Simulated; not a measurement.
# ReO3, PBE: a self-consistent calculation at fixed positions

Program: an electronic-structure code (development build), plane waves with its own PAW datasets. The cell is strained, with displaced atoms. It was generated, and needn't be a real material.

## Input

Lengths are in Å, energies in eV and positions fractional. Keys for the starting density, mixing and convergence are left out.

```yaml
crystal:
  lattice:
    - [3.740473, -0.02261, 0.003224]
    - [-0.02261, 3.767217, -0.037905]
    - [0.003224, -0.037905, 3.936654]
  atoms:
    - { symbol: Re, position: [0.998479, 0.987731, 0.985954] }
    - { symbol: O, position: [0.503743, 0.005958, 0.997726] }
    - { symbol: O, position: [0.988392, 0.499544, 0.997837] }
    - { symbol: O, position: [0.996874, 0.001672, 0.508823] }
kpoints:
  mp_grid: { grid: [5, 5, 5], shift: [0.0, 0.0, 0.0] }
magnetization:
  spin_polarized: false
scf:
  occupations: { method: fermi_dirac }
  lower_state_search: "off"
hamiltonian:
  pseudopotentials: { kind: paw }
  xc: pbe
basis:
  ecutwfc: 420
```

## Result

- Free energy: -12569.3578 eV per cell, -3142.3394 eV per atom (its zero depends on the PAW datasets)
- Energy extrapolated to zero smearing: -12569.3307 eV per cell
- Valence electrons: 33
- k-points at the start of the run: 63
- Spin: not polarised

Electrons near each atom are the smooth valence density's integral over a sphere (radii in Å: Re 1.40, O 0.95). The spheres may overlap, only waves up to 11 Å⁻¹ are summed, and the values aren't ionic charges.

| Atom | Electrons |
|---|---|
| Re 1 | 14.71 |
| O 2 | 5.81 |
| O 3 | 5.80 |
| O 4 | 5.70 |

Long-wave Fourier components of the smooth valence density, as the integral over the cell of the density times exp(-iG·r), in electrons:

| h k l | d, Å | Re | Im |
|---|---|---|---|
| 0 0 1 | 3.936 | 15.0 | 1.32 |
| 0 1 0 | 3.767 | 14.6 | 0.50 |
| 1 0 0 | 3.740 | 14.5 | 0.67 |
| 0 1 -1 | 2.748 | 3.05 | -0.45 |
| 1 0 1 | 2.713 | 2.93 | 1.27 |
| 1 0 -1 | 2.709 | 2.96 | -0.49 |
| 0 1 1 | 2.695 | 2.86 | 1.32 |
| 1 -1 0 | 2.670 | 2.86 | -0.70 |
| 1 1 0 | 2.638 | 2.80 | 0.59 |
| 1 -1 1 | 2.225 | -4.82 | -0.16 |
| 1 1 -1 | 2.204 | -4.78 | -0.19 |
| 1 -1 -1 | 2.194 | -4.83 | -1.33 |
| 1 1 1 | 2.179 | -4.83 | 0.96 |
| 0 0 2 | 1.968 | 13.2 | 0.61 |

This state isn't known to be the ground state.
